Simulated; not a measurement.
# FN2Ho2, r2SCAN: a self-consistent calculation at fixed positions

Program: an electronic-structure code (development build), plane waves with its own PAW datasets. The cell is a crystal's, with a point defect. It was generated, and needn't be a real material.

## Input

Lengths are in Å, energies in eV and positions fractional. Keys for the starting density, mixing and convergence are left out.

```yaml
crystal:
  lattice:
    - [3.516993, -0.04245, -0.079924]
    - [-0.04245, 3.483047, -0.017005]
    - [-0.144767, -0.030801, 6.385381]
  atoms:
    - { symbol: F, position: [0.72986, 0.223556, 0.008316] }
    - { symbol: "N", position: [0.22051, 0.257365, 0.647031] }
    - { symbol: "N", position: [0.7492, 0.729123, 0.363426] }
    - { symbol: Ho, position: [0.244186, 0.27807, 0.226619] }
    - { symbol: Ho, position: [0.767968, 0.731041, 0.783425] }
kpoints:
  mp_grid: { grid: [5, 5, 3], shift: [0.0, 0.0, 0.5] }
magnetization:
  spin_polarized: false
scf:
  occupations: { method: fermi_dirac, width: 0.0142 }
  lower_state_search: standard
hamiltonian:
  pseudopotentials: { kind: paw }
  xc: r2scan
basis:
  ecutwfc: 500
```

## Result

- Free energy: -24238.0272 eV per cell, -4847.6054 eV per atom (its zero depends on the PAW datasets)
- Energy extrapolated to zero smearing: -24238.0115 eV per cell
- Valence electrons: 59
- k-points at the start of the run: 38
- Spin: not polarised

Electrons near each atom are the smooth valence density's integral over a sphere (radii in Å: F 0.96, N 1.02, Ho 1.40). The spheres may overlap, only waves up to 11 Å⁻¹ are summed, and the values aren't ionic charges.

| Atom | Electrons |
|---|---|
| F 1 | 6.83 |
| N 2 | 4.53 |
| N 3 | 4.54 |
| Ho 4 | 18.88 |
| Ho 5 | 18.87 |

Long-wave Fourier components of the smooth valence density, as its integral over the cell times exp(-iG·r), in electrons:

| h k l | d, Å | Re | Im |
|---|---|---|---|
| 0 0 1 | 6.380 | 7.13 | -0.35 |
| 1 0 0 | 3.514 | 2.15 | 5.82 |
| 0 1 0 | 3.482 | -4.06 | -5.69 |
| 0 0 2 | 3.190 | -22.4 | 1.18 |
| 1 0 -1 | 3.139 | 20.8 | 4.61 |
| 0 1 -1 | 3.070 | 22.1 | -5.75 |
| 0 1 1 | 3.043 | -20.8 | -3.84 |
| 1 0 1 | 3.020 | -21.6 | 7.67 |
| 1 -1 0 | 2.504 | 23.6 | 0.28 |
| 1 1 0 | 2.443 | -23.7 | 2.10 |
| 1 0 -2 | 2.417 | 10.4 | 5.73 |
| 0 1 -2 | 2.365 | 17.4 | -3.66 |
| 1 -1 -1 | 2.351 | -7.91 | -0.27 |
| 0 1 2 | 2.340 | -9.24 | -4.21 |

This state isn't known to be the ground state.
